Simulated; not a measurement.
# Au4Lu4Hg2, PBE: a self-consistent calculation at fixed positions

Program: an electronic-structure code (development build), plane waves with its own PAW datasets. The cell is a known structure type with other elements put in, then strained and with its atoms displaced. It was generated, and needn't be a real material.

## Input

Lengths are in Å, energies in eV and positions fractional. Keys for the starting density, mixing and convergence are left out.

```yaml
crystal:
  lattice:
    - [7.955153, -0.008113, -0.065345]
    - [-0.008113, 7.473122, -0.230082]
    - [-0.030238, -0.106469, 3.742267]
  atoms:
    - { symbol: Au, position: [0.36166, 0.876502, 0.022268] }
    - { symbol: Au, position: [0.127385, 0.369552, 0.047872] }
    - { symbol: Au, position: [0.645509, 0.135709, 0.9865] }
    - { symbol: Au, position: [0.876903, 0.625196, 0.012891] }
    - { symbol: Lu, position: [0.161419, 0.666966, 0.47534] }
    - { symbol: Lu, position: [0.327583, 0.185087, 0.521826] }
    - { symbol: Lu, position: [0.836525, 0.345469, 0.489578] }
    - { symbol: Lu, position: [0.656049, 0.83881, 0.500658] }
    - { symbol: Hg, position: [0.989244, 0.978851, 0.001618] }
    - { symbol: Hg, position: [0.495119, 0.497779, 0.977221] }
kpoints:
  mp_grid: { grid: [3, 3, 5], shift: [0.0, 0.0, 0.5] }
magnetization:
  spin_polarized: false
scf:
  occupations: { method: fermi_dirac }
  lower_state_search: "off"
hamiltonian:
  pseudopotentials: { kind: paw }
  xc: pbe
basis:
  ecutwfc: 420
```

## Result

- Free energy: -139160.4336 eV per cell, -13916.0434 eV per atom (its zero depends on the PAW datasets)
- Energy extrapolated to zero smearing: -139160.3217 eV per cell
- Valence electrons: 216
- k-points at the start of the run: 23
- Spin: not polarised

Electrons near each atom are the smooth valence density's integral over a sphere (radii in Å: Au 1.40, Lu 1.40, Hg 1.40). The spheres may overlap, only waves up to 11 Å⁻¹ are summed, and the values aren't ionic charges.

| Atom | Electrons |
|---|---|
| Au 1 | 17.96 |
| Au 2 | 18.07 |
| Au 3 | 17.97 |
| Au 4 | 18.05 |
| Lu 5 | 22.91 |
| Lu 6 | 22.84 |
| Lu 7 | 22.90 |
| Lu 8 | 22.82 |
| Hg 9 | 18.60 |
| Hg 10 | 18.58 |

Long-wave Fourier components of the smooth valence density, as its integral over the cell times exp(-iG·r), in electrons:

| h k l | d, Å | Re | Im |
|---|---|---|---|
| 1 0 0 | 7.954 | 3.20 | -0.23 |
| 0 1 0 | 7.463 | -3.63 | 0.20 |
| 1 -1 0 | 5.450 | -18.6 | -0.48 |
| 1 1 0 | 5.435 | -18.4 | 4.20 |
| 2 0 0 | 3.977 | -12.5 | 1.11 |
| 0 0 1 | 3.737 | 7.10 | -5.58 |
| 0 2 0 | 3.732 | -12.0 | 8.90 |
| 2 -1 0 | 3.514 | -21.7 | -9.19 |
| 2 1 0 | 3.506 | 15.9 | 4.37 |
| 0 1 -1 | 3.424 | -1.21 | -2.34 |
| 1 0 -1 | 3.404 | 4.94 | 10.0 |
| 1 -2 0 | 3.382 | 17.2 | 6.12 |
| 1 2 0 | 3.375 | -13.6 | 6.06 |
| 1 0 1 | 3.361 | -2.00 | -6.72 |

This state isn't known to be the ground state.
